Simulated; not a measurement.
# NOCH5, a composed functional: a self-consistent calculation at fixed positions

Program: an electronic-structure code (development build), plane waves with its own PAW datasets. The system is an isolated atom, molecule or cluster in a periodic box.

## Input

Lengths are in Å, energies in eV and positions fractional. Keys for the starting density, mixing and convergence are left out.

```yaml
crystal:
  lattice:
    - [12.114111, 0.0, 0.0]
    - [0.0, 9.874523, 0.0]
    - [0.0, 0.0, 9.951665]
  atoms:
    - { symbol: "N", position: [0.591973174, 0.491715072, 0.499623983] }
    - { symbol: O, position: [0.512089432, 0.541971675, 0.417400845] }
    - { symbol: C, position: [0.410951496, 0.527042399, 0.488539135] }
    - { symbol: H, position: [0.65710786, 0.463213295, 0.435917345] }
    - { symbol: H, position: [0.621680675, 0.567946461, 0.559223659] }
    - { symbol: H, position: [0.34289214, 0.565505263, 0.42901559] }
    - { symbol: H, position: [0.399376817, 0.42066167, 0.511081361] }
    - { symbol: H, position: [0.412250369, 0.57933833, 0.582599155] }
kpoints:
  mp_grid: { grid: [1, 1, 1], shift: [0, 0, 0] }
magnetization:
  spin_polarized: false
scf:
  occupations: { method: fermi_dirac, width: 0.0228 }
hamiltonian:
  pseudopotentials: { kind: paw }
  xc:
    exchange: hjs_pbesol
    correlation: pbesol
    exx: { coeff: 0.15, omega: 0.154 }
basis:
  ecutwfc: 420
```

## Result

- Free energy: -1265.9732 eV per cell, -158.2466 eV per atom (its zero depends on the PAW datasets)
- Valence electrons: 20
- k-points at the start of the run: 1
- Spin: not polarised

Electrons near each atom are the smooth valence density's integral over a sphere (radii in Å: N 1.02, O 0.95, C 1.06, H 0.66). The spheres may overlap, only waves up to 11 Å⁻¹ are summed, and the values aren't ionic charges.

| Atom | Electrons |
|---|---|
| N 1 | 5.58 |
| O 2 | 6.02 |
| C 3 | 4.80 |
| H 4 | 0.91 |
| H 5 | 0.96 |
| H 6 | 0.88 |
| H 7 | 0.89 |
| H 8 | 0.91 |

Long-wave Fourier components of the smooth valence density, as its integral over the cell times exp(-iG·r), in electrons:

| h k l | d, Å | Re | Im |
|---|---|---|---|
| 1 0 0 | 12.114 | -16.7 | 0.63 |
| 0 0 1 | 9.952 | -18.0 | -3.12 |
| 0 1 0 | 9.874 | -18.5 | 2.40 |
| 1 0 1 | 7.690 | 15.1 | 2.25 |
| 1 0 -1 | 7.690 | 14.9 | -3.47 |
| 1 1 0 | 7.654 | 16.0 | -2.87 |
| 1 -1 0 | 7.654 | 14.9 | 1.40 |
| 0 1 1 | 7.010 | 17.4 | 0.93 |
| 0 1 -1 | 7.010 | 16.1 | -4.96 |
| 1 1 1 | 6.067 | -15.1 | -0.29 |
| 1 1 -1 | 6.067 | -13.7 | 5.29 |
| 1 -1 1 | 6.067 | -12.9 | -3.70 |
| 1 -1 -1 | 6.067 | -14.0 | 1.53 |
| 2 0 0 | 6.057 | 9.10 | -1.11 |

This state isn't known to be the ground state.
